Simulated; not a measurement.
# NbRh2, PBE: a self-consistent calculation at fixed positions

Program: an electronic-structure code (development build), plane waves with its own PAW datasets. The cell is a known structure type with other elements put in, at an estimated volume. It was generated, and needn't be a real material.

## Input

Lengths are in Å, energies in eV and positions fractional. Keys for the starting density, mixing and convergence are left out.

```yaml
crystal:
  lattice:
    - [0.0, 2.726326, 2.726326]
    - [2.726326, 0.0, 2.726326]
    - [2.726326, 2.726326, 0.0]
  atoms:
    - { symbol: Nb, position: [0.0, 0.0, 0.0] }
    - { symbol: Rh, position: [0.25, 0.25, 0.25] }
    - { symbol: Rh, position: [0.75, 0.75, 0.75] }
kpoints:
  mp_grid: { grid: [6, 6, 6], shift: [0.0, 0.0, 0.0] }
magnetization:
  spin_polarized: false
scf:
  occupations: { method: fermi_dirac }
  lower_state_search: "off"
hamiltonian:
  pseudopotentials: { kind: paw }
  xc: pbe
basis:
  ecutwfc: 420
```

## Result

- Free energy: -17355.3948 eV per cell, -5785.1316 eV per atom (its zero depends on the PAW datasets)
- Energy extrapolated to zero smearing: -17355.3707 eV per cell
- Valence electrons: 47
- k-points at the start of the run: 16
- Spin: not polarised

Electrons near each atom are the smooth valence density's integral over a sphere (radii in Å: Nb 1.40, Rh 1.40). The spheres may overlap, only waves up to 11 Å⁻¹ are summed, and the values aren't ionic charges.

| Atom | Electrons |
|---|---|
| Nb 1 | 12.74 |
| Rh 2 | 17.16 |
| Rh 3 | 17.16 |

Long-wave Fourier components of the smooth valence density, as its integral over the cell times exp(-iG·r), in electrons:

| h k l | d, Å | Re | Im |
|---|---|---|---|
| 0 0 1 | 3.148 | 7.16 | 0.00 |
| 0 1 0 | 3.148 | 7.16 | 0.00 |
| 1 0 0 | 3.148 | 7.16 | 0.00 |
| 1 1 1 | 3.148 | 7.16 | 0.00 |
| 0 1 1 | 2.726 | -13.5 | 0.00 |
| 1 0 1 | 2.726 | -13.5 | 0.00 |
| 1 1 0 | 2.726 | -13.5 | 0.00 |
| 0 1 -1 | 1.928 | 16.1 | 0.00 |
| 1 0 -1 | 1.928 | 16.1 | 0.00 |
| 1 1 2 | 1.928 | 16.1 | 0.00 |
| 1 -1 0 | 1.928 | 16.1 | 0.00 |
| 1 2 1 | 1.928 | 16.1 | 0.00 |
| 2 1 1 | 1.928 | 16.1 | 0.00 |
| 0 1 2 | 1.644 | 2.28 | 0.00 |

This state isn't known to be the ground state.
